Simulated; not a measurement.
# NaCrSe2, r2SCAN0: a self-consistent calculation at fixed positions

Program: an electronic-structure code (development build), plane waves with its own PAW datasets. The cell is a known structure type with other elements put in, then strained and with its atoms displaced. It was generated, and needn't be a real material.

## Input

Lengths are in Å, energies in eV and positions fractional. Keys for the starting density, mixing and convergence are left out.

```yaml
crystal:
  lattice:
    - [1.881064, 3.230796, -0.013426]
    - [-1.858074, 3.217523, -0.044935]
    - [0.049934, -2.211029, 6.823584]
  atoms:
    - { symbol: Na, position: [0.555882, 0.491944, 0.489758] }
    - { symbol: Cr, position: [0.971146, 0.022107, 0.998062], spin: 3.0 }
    - { symbol: Se, position: [0.260072, 0.235786, 0.788531] }
    - { symbol: Se, position: [0.728715, 0.729019, 0.200584] }
kpoints:
  mp_grid: { grid: [3, 3, 2], shift: [0, 0, 0] }
magnetization:
  spin_polarized: true
scf:
  occupations: { method: gaussian, width: 0.017 }
hamiltonian:
  pseudopotentials: { kind: paw }
  xc: r2scan0
basis:
  ecutwfc: 500
```

## Result

The hybrid ran on the mesh above. Its free energy and density were then corrected to a 6×6×3 mesh, by adding the change that an r2SCAN run showed between the two meshes.

- Free energy: -15828.9371 eV per cell, -3957.2343 eV per atom (its zero depends on the PAW datasets)
- Valence electrons: 55
- k-points at the start of the run: 10
- Spin: collinear
- Total spin moment of the cell: about 3.0 μB

Electrons near each atom are the smooth valence density's integral over a sphere (radii in Å: Na 1.40, Cr 1.40, Se 1.40). The spheres may overlap, only waves up to 11 Å⁻¹ are summed, and the values aren't ionic charges. The spin moments are the program's own, from other spheres that don't overlap.

| Atom | Electrons | Spin moment, μB |
|---|---|---|
| Na 1 | 8.29 | -0.01 |
| Cr 2 | 13.12 | 3.02 |
| Se 3 | 15.19 | -0.13 |
| Se 4 | 15.22 | -0.12 |

Long-wave Fourier components of the smooth valence density, as the integral over the cell of the density times exp(-iG·r), in electrons:

| h k l | d, Å | Re | Im |
|---|---|---|---|
| 0 0 1 | 6.803 | 12.5 | -0.09 |
| 0 0 2 | 3.401 | -3.16 | -0.23 |
| 1 0 0 | 3.207 | 0.88 | 4.03 |
| 1 1 -1 | 3.193 | -0.23 | 2.34 |
| 0 1 0 | 3.173 | 2.27 | -1.71 |
| 0 1 -1 | 3.095 | -5.46 | -3.19 |
| 1 0 -1 | 3.087 | -6.48 | -1.15 |
| 1 1 0 | 3.058 | -5.97 | -4.82 |
| 1 1 -2 | 2.748 | 33.2 | -1.07 |
| 1 0 1 | 2.745 | 33.8 | 1.20 |
| 0 1 1 | 2.697 | 34.0 | 2.41 |
| 0 1 -2 | 2.560 | -7.84 | -1.32 |
| 1 0 -2 | 2.533 | -5.80 | 4.44 |
| 1 1 1 | 2.508 | -5.07 | 0.56 |

This state isn't known to be the ground state. The atoms' spin moments are those before the correction to the finer mesh.
